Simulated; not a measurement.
# S6C3B2Br3, PBE: a self-consistent calculation at fixed positions

Program: an electronic-structure code (development build), plane waves with its own PAW datasets. The cell is a known structure type with other elements put in, at an estimated volume. It was generated, and needn't be a real material.

## Input

Lengths are in Å, energies in eV and positions fractional. Keys for the starting density, mixing and convergence are left out.

```yaml
crystal:
  lattice:
    - [8.058877, 0.0, 0.0]
    - [0.0, 3.58724, 0.0]
    - [-3.668719, 0.0, 8.843966]
  atoms:
    - { symbol: S, position: [0.37219, 0.5, 0.22227] }
    - { symbol: S, position: [0.62781, 0.5, 0.77773] }
    - { symbol: S, position: [0.28665, 0.0, 0.48357] }
    - { symbol: S, position: [0.71335, 0.0, 0.51643] }
    - { symbol: C, position: [0.5, 0.5, 0.5] }
    - { symbol: B, position: [0.0928, 0.0, 0.065] }
    - { symbol: B, position: [0.9072, 0.0, 0.935] }
    - { symbol: Br, position: [0.65045, 0.0, 0.18683] }
    - { symbol: Br, position: [0.34955, 0.0, 0.81317] }
    - { symbol: Br, position: [0.0, 0.5, 0.5] }
    - { symbol: S, position: [0.94329, 0.5, 0.16333] }
    - { symbol: S, position: [0.05671, 0.5, 0.83667] }
    - { symbol: C, position: [0.1673, 0.0, 0.2264] }
    - { symbol: C, position: [0.8327, 0.0, 0.7736] }
kpoints:
  mp_grid: { grid: [3, 5, 2], shift: [0.5, 0.5, 0.5] }
magnetization:
  spin_polarized: false
scf:
  occupations: { method: fermi_dirac }
  lower_state_search: "off"
hamiltonian:
  pseudopotentials: { kind: paw }
  xc: pbe
basis:
  ecutwfc: 420
```

## Result

- Free energy: -14806.6985 eV per cell, -1057.6213 eV per atom (its zero depends on the PAW datasets)
- Energy extrapolated to zero smearing: -14806.5373 eV per cell
- Valence electrons: 75
- k-points at the start of the run: 9
- Spin: not polarised

Electrons near each atom are the smooth valence density's integral over a sphere (radii in Å: S 1.32, C 1.06, B 1.15, Br 1.40). The spheres may overlap, only waves up to 11 Å⁻¹ are summed, and the values aren't ionic charges.

| Atom | Electrons |
|---|---|
| S 1 | 4.93 |
| S 2 | 4.93 |
| S 3 | 4.86 |
| S 4 | 4.86 |
| C 5 | 3.07 |
| B 6 | 3.37 |
| B 7 | 3.37 |
| Br 8 | 5.85 |
| Br 9 | 5.85 |
| Br 10 | 5.86 |
| S 11 | 4.94 |
| S 12 | 4.94 |
| C 13 | 3.63 |
| C 14 | 3.63 |

Long-wave Fourier components of the smooth valence density, as its integral over the cell times exp(-iG·r), in electrons:

| h k l | d, Å | Re | Im |
|---|---|---|---|
| 0 0 1 | 8.844 | -2.33 | 0.00 |
| 1 0 0 | 7.444 | 3.42 | 0.00 |
| 1 0 -1 | 7.218 | 8.91 | 0.00 |
| 1 0 1 | 4.852 | 1.39 | 0.00 |
| 1 0 -2 | 4.667 | 0.63 | 0.00 |
| 0 0 2 | 4.422 | -5.32 | 0.00 |
| 2 0 -1 | 4.026 | 4.15 | 0.00 |
| 2 0 0 | 3.722 | 1.77 | 0.00 |
| 2 0 -2 | 3.609 | 7.06 | 0.00 |
| 0 1 0 | 3.587 | 2.94 | 0.00 |
| 0 1 1 | 3.324 | 1.95 | 0.00 |
| 0 1 -1 | 3.324 | 1.95 | 0.00 |
| 1 0 2 | 3.288 | 5.72 | 0.00 |
| 1 1 0 | 3.232 | -2.26 | 0.00 |

This state isn't known to be the ground state.
